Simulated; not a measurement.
# Si2, PBE0: a self-consistent calculation at fixed positions

Program: an electronic-structure code (development build), plane waves with its own PAW datasets. The system is an isolated atom, molecule or cluster in a periodic box.

## Input

Lengths are in Å, energies in eV and positions fractional. Keys for the starting density, mixing and convergence are left out.

```yaml
crystal:
  lattice:
    - [11.85636, 0.0, 0.0]
    - [0.0, 11.85636, 0.0]
    - [0.0, 0.0, 11.85636]
  atoms:
    - { symbol: Si, position: [0.5, 0.5, 0.395610125], spin: 4.0 }
    - { symbol: Si, position: [0.5, 0.5, 0.604389875] }
kpoints:
  mp_grid: { grid: [1, 1, 1], shift: [0, 0, 0] }
magnetization:
  spin_polarized: true
scf:
  occupations: { method: gaussian, width: 0.0771 }
hamiltonian:
  pseudopotentials: { kind: paw }
  xc: pbe0
basis:
  ecutwfc: 420
```

## Result

- Free energy: -1266.8663 eV per cell, -633.4332 eV per atom (its zero depends on the PAW datasets)
- Valence electrons: 8
- k-points at the start of the run: 1
- Spin: collinear
- Total spin moment of the cell: about 2.0 μB

Electrons near each atom are the smooth valence density's integral over a sphere (radii in Å: Si 1.40). The spheres may overlap, only waves up to 11 Å⁻¹ are summed, and the values aren't ionic charges. The spin moments are the program's own, from other spheres that don't overlap.

| Atom | Electrons | Spin moment, μB |
|---|---|---|
| Si 1 | 2.74 | 0.30 |
| Si 2 | 2.74 | 0.30 |

Long-wave Fourier components of the smooth valence density, as its integral over the cell times exp(-iG·r), in electrons:

| h k l | d, Å | Re | Im |
|---|---|---|---|
| 0 0 1 | 11.856 | -5.72 | 0.00 |
| 0 1 0 | 11.856 | -7.34 | 0.00 |
| 1 0 0 | 11.856 | -7.34 | 0.00 |
| 0 1 1 | 8.384 | 5.25 | 0.00 |
| 0 1 -1 | 8.384 | 5.25 | 0.00 |
| 1 0 1 | 8.384 | 5.25 | 0.00 |
| 1 0 -1 | 8.384 | 5.25 | 0.00 |
| 1 1 0 | 8.384 | 6.74 | 0.00 |
| 1 -1 0 | 8.384 | 6.74 | 0.00 |
| 1 1 1 | 6.845 | -4.82 | 0.00 |
| 1 1 -1 | 6.845 | -4.82 | 0.00 |
| 1 -1 1 | 6.845 | -4.82 | 0.00 |
| 1 -1 -1 | 6.845 | -4.82 | 0.00 |
| 0 0 2 | 5.928 | 1.39 | 0.00 |

This state isn't known to be the ground state.
